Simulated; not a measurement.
# Lu2Au2Sn2, PBE: a self-consistent calculation at fixed positions

Program: an electronic-structure code (development build), plane waves with its own PAW datasets. The cell is a known structure type with other elements put in, then strained and with its atoms displaced. It was generated, and needn't be a real material.

## Input

Lengths are in Å, energies in eV and positions fractional. Keys for the starting density, mixing and convergence are left out.

```yaml
crystal:
  lattice:
    - [2.554412, 4.3919, 0.019501]
    - [-2.447151, 4.329972, 0.035462]
    - [-0.02063, 0.041015, 6.408363]
  atoms:
    - { symbol: Lu, position: [0.966166, 0.018936, 0.978265] }
    - { symbol: Lu, position: [0.97005, 0.028757, 0.489435] }
    - { symbol: Au, position: [0.328726, 0.317732, 0.237236] }
    - { symbol: Au, position: [0.679519, 0.678872, 0.716278] }
    - { symbol: Sn, position: [0.666776, 0.666312, 0.253208] }
    - { symbol: Sn, position: [0.354178, 0.302519, 0.747946] }
kpoints:
  mp_grid: { grid: [4, 4, 3], shift: [0.0, 0.5, 0.0] }
magnetization:
  spin_polarized: false
scf:
  occupations: { method: fermi_dirac }
  lower_state_search: "off"
hamiltonian:
  pseudopotentials: { kind: paw }
  xc: pbe
basis:
  ecutwfc: 420
```

## Result

- Free energy: -67814.9805 eV per cell, -11302.4967 eV per atom (its zero depends on the PAW datasets)
- Energy extrapolated to zero smearing: -67814.9032 eV per cell
- Valence electrons: 116
- k-points at the start of the run: 24
- Spin: not polarised

Electrons near each atom are the smooth valence density's integral over a sphere (radii in Å: Lu 1.40, Au 1.40, Sn 1.40). The spheres may overlap, only waves up to 11 Å⁻¹ are summed, and the values aren't ionic charges.

| Atom | Electrons |
|---|---|
| Lu 1 | 22.81 |
| Lu 2 | 22.84 |
| Au 3 | 17.83 |
| Au 4 | 17.87 |
| Sn 5 | 12.28 |
| Sn 6 | 12.30 |

Long-wave Fourier components of the smooth valence density, as the integral over the cell of the density times exp(-iG·r), in electrons:

| h k l | d, Å | Re | Im |
|---|---|---|---|
| 0 0 1 | 6.408 | -2.78 | 1.25 |
| 1 0 0 | 4.385 | 14.7 | 9.30 |
| 1 1 0 | 4.360 | 11.1 | 1.99 |
| 0 1 0 | 4.292 | 18.8 | -7.08 |
| 1 1 1 | 3.626 | 5.80 | 5.40 |
| 1 0 1 | 3.620 | -7.86 | -2.18 |
| 1 0 -1 | 3.618 | 9.11 | -4.17 |
| 0 1 1 | 3.586 | -6.06 | 0.43 |
| 1 1 -1 | 3.583 | -3.65 | 4.09 |
| 0 1 -1 | 3.546 | 7.90 | -5.22 |
| 0 0 2 | 3.204 | -6.11 | 0.18 |
| 1 1 2 | 2.598 | 47.7 | 10.8 |
| 1 0 2 | 2.588 | 46.9 | 14.6 |
| 1 0 -2 | 2.586 | 45.5 | -2.63 |

This state isn't known to be the ground state.
